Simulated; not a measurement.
# BePd2Ge2, PBE: a self-consistent calculation at fixed positions

Program: an electronic-structure code (development build), plane waves with its own PAW datasets. The cell is a known structure type with other elements put in, then strained and with its atoms displaced. It was generated, and needn't be a real material.

## Input

Lengths are in Å, energies in eV and positions fractional. Keys for the starting density, mixing and convergence are left out.

```yaml
crystal:
  lattice:
    - [-0.041523, 4.113635, -0.036514]
    - [3.895956, -0.041523, -0.042282]
    - [1.976037, 2.078217, -4.526366]
  atoms:
    - { symbol: Be, position: [0.99068, 0.952291, 0.999065] }
    - { symbol: Pd, position: [0.736262, 0.254729, 0.500811] }
    - { symbol: Pd, position: [0.19228, 0.768981, 0.529541] }
    - { symbol: Ge, position: [0.382858, 0.393988, 0.244213] }
    - { symbol: Ge, position: [0.618657, 0.698077, 0.743466] }
kpoints:
  mp_grid: { grid: [5, 5, 4], shift: [0.0, 0.0, 0.5] }
magnetization:
  spin_polarized: false
scf:
  occupations: { method: fermi_dirac }
  lower_state_search: "off"
hamiltonian:
  pseudopotentials: { kind: paw }
  xc: pbe
basis:
  ecutwfc: 420
```

## Result

- Free energy: -22624.5542 eV per cell, -4524.9108 eV per atom (its zero depends on the PAW datasets)
- Energy extrapolated to zero smearing: -22624.5209 eV per cell
- Valence electrons: 66
- k-points at the start of the run: 50
- Spin: not polarised

Electrons near each atom are the smooth valence density's integral over a sphere (radii in Å: Be 1.31, Pd 1.40, Ge 1.40). The spheres may overlap, only waves up to 11 Å⁻¹ are summed, and the values aren't ionic charges.

| Atom | Electrons |
|---|---|
| Be 1 | 1.30 |
| Pd 2 | 18.06 |
| Pd 3 | 17.94 |
| Ge 4 | 13.72 |
| Ge 5 | 14.47 |

Long-wave Fourier components of the smooth valence density, as its integral over the cell times exp(-iG·r), in electrons:

| h k l | d, Å | Re | Im |
|---|---|---|---|
| 0 0 1 | 4.486 | -28.0 | 2.80 |
| 1 0 1 | 3.765 | -15.1 | -0.62 |
| 1 0 0 | 3.712 | -11.5 | 0.94 |
| 0 1 1 | 3.602 | -19.7 | 5.15 |
| 0 1 0 | 3.544 | -9.83 | 3.61 |
| 1 -1 0 | 2.858 | -3.06 | -1.46 |
| 1 1 1 | 2.799 | -3.84 | -5.75 |
| 1 0 2 | 2.440 | 11.9 | 0.90 |
| 1 -1 -1 | 2.414 | 20.4 | 7.80 |
| 1 -1 1 | 2.407 | 15.1 | 2.59 |
| 1 1 2 | 2.405 | 20.9 | -1.06 |
| 0 1 2 | 2.397 | 13.6 | -3.08 |
| 1 0 -1 | 2.397 | 7.37 | -1.86 |
| 0 1 -1 | 2.347 | 13.6 | -4.27 |

This state isn't known to be the ground state.
